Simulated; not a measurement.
# SiNi3, a composed functional: a self-consistent calculation at fixed positions

Program: an electronic-structure code (development build), plane waves with its own PAW datasets. The cell matches entry 1538633 of the Crystallography Open Database, at 0.983 times its volume per atom.

## Input

Lengths are in Å, energies in eV and positions fractional. Keys for the starting density, mixing and convergence are left out.

```yaml
crystal:
  lattice:
    - [3.52207499, 0.0, 0.0]
    - [0.0, 3.52207499, 0.0]
    - [0.0, 0.0, 3.52207499]
  atoms:
    - { symbol: Si, position: [0.0, 0.0, 0.0] }
    - { symbol: Ni, position: [0.0, 0.5, 0.5] }
    - { symbol: Ni, position: [0.5, 0.0, 0.5] }
    - { symbol: Ni, position: [0.5, 0.5, 0.0] }
kpoints:
  mp_grid: { grid: [5, 5, 5], shift: [0.0, 0.0, 0.0] }
magnetization:
  spin_polarized: false
scf:
  occupations: { method: fermi_dirac }
  lower_state_search: "off"
hamiltonian:
  pseudopotentials: { kind: paw }
  xc:
    exchange: { pbe: { weight: 1.0, kappa: 1.079, mu: 0.1297 } }
    correlation: pbe
basis:
  ecutwfc: 420
```

## Result

- Free energy: -18033.9487 eV per cell, -4508.4872 eV per atom (its zero depends on the PAW datasets)
- Energy extrapolated to zero smearing: -18033.9113 eV per cell
- Valence electrons: 58
- k-points at the start of the run: 10
- Spin: not polarised

Electrons near each atom are the smooth valence density's integral over a sphere (radii in Å: Si 1.40, Ni 1.38). The spheres may overlap, only waves up to 11 Å⁻¹ are summed, and the values aren't ionic charges.

| Atom | Electrons |
|---|---|
| Si 1 | 3.75 |
| Ni 2 | 18.15 |
| Ni 3 | 18.15 |
| Ni 4 | 18.15 |

Long-wave Fourier components of the smooth valence density, as its integral over the cell times exp(-iG·r), in electrons:

| h k l | d, Å | Re | Im |
|---|---|---|---|
| 0 0 1 | 3.522 | -13.1 | 0.00 |
| 0 1 0 | 3.522 | -13.1 | 0.00 |
| 1 0 0 | 3.522 | -13.1 | 0.00 |
| 0 1 1 | 2.490 | -11.8 | 0.00 |
| 0 1 -1 | 2.490 | -11.8 | 0.00 |
| 1 0 1 | 2.490 | -11.8 | 0.00 |
| 1 0 -1 | 2.490 | -11.8 | 0.00 |
| 1 1 0 | 2.490 | -11.8 | 0.00 |
| 1 -1 0 | 2.490 | -11.8 | 0.00 |
| 1 1 1 | 2.034 | 31.7 | 0.00 |
| 1 1 -1 | 2.034 | 31.7 | 0.00 |
| 1 -1 1 | 2.034 | 31.7 | 0.00 |
| 1 -1 -1 | 2.034 | 31.7 | 0.00 |
| 0 0 2 | 1.761 | 27.7 | 0.00 |

This state isn't known to be the ground state.
